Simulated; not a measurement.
# Nb2, a composed functional: a self-consistent calculation at fixed positions

Program: an electronic-structure code (development build), plane waves with its own PAW datasets. The system is an isolated atom, molecule or cluster in a periodic box.

## Input

Lengths are in Å, energies in eV and positions fractional. Keys for the starting density, mixing and convergence are left out.

```yaml
crystal:
  lattice:
    - [10.322457, 0.0, 0.0]
    - [0.0, 12.226162, 0.0]
    - [0.0, 0.0, 13.170093]
  atoms:
    - { symbol: Nb, position: [0.176196, 0.198753, 0.436821] }
    - { symbol: Nb, position: [0.014839, 0.414384, 0.273649] }
kpoints:
  mp_grid: { grid: [1, 1, 1], shift: [0.0, 0.0, 0.0] }
magnetization:
  spin_polarized: false
scf:
  occupations: { method: fermi_dirac }
  lower_state_search: "off"
hamiltonian:
  pseudopotentials: { kind: paw }
  xc:
    exchange: { pbe: { weight: 1.0, kappa: 0.621, mu: 0.1704 } }
    correlation: pbesol
basis:
  ecutwfc: 420
```

## Result

- Free energy: -9033.1322 eV per cell, -4516.5661 eV per atom (its zero depends on the PAW datasets)
- Energy extrapolated to zero smearing: -9032.6111 eV per cell
- Valence electrons: 26
- k-points at the start of the run: 1
- Spin: not polarised

Electrons near each atom are the smooth valence density's integral over a sphere (radii in Å: Nb 1.40). The spheres may overlap, only waves up to 11 Å⁻¹ are summed, and the values aren't ionic charges.

| Atom | Electrons |
|---|---|
| Nb 1 | 10.87 |
| Nb 2 | 10.86 |

Long-wave Fourier components of the smooth valence density, as its integral over the cell times exp(-iG·r), in electrons:

| h k l | d, Å | Re | Im |
|---|---|---|---|
| 0 0 1 | 13.170 | -13.3 | -17.1 |
| 0 1 0 | 12.226 | -6.73 | -18.1 |
| 1 0 0 | 10.322 | 17.5 | -12.0 |
| 0 1 1 | 8.960 | -12.3 | 19.8 |
| 0 1 -1 | 8.960 | 8.62 | 2.72 |
| 1 0 1 | 8.124 | -11.8 | -3.76 |
| 1 0 -1 | 8.124 | -1.41 | 23.1 |
| 1 1 0 | 7.887 | -18.5 | -13.1 |
| 1 -1 0 | 7.887 | 2.16 | 8.66 |
| 1 1 1 | 6.767 | 0.96 | 20.8 |
| 1 1 -1 | 6.767 | 16.5 | -5.00 |
| 1 -1 1 | 6.767 | -1.51 | 1.93 |
| 1 -1 -1 | 6.767 | -15.9 | -7.04 |
| 0 0 2 | 6.585 | -2.84 | 11.2 |

This state isn't known to be the ground state.
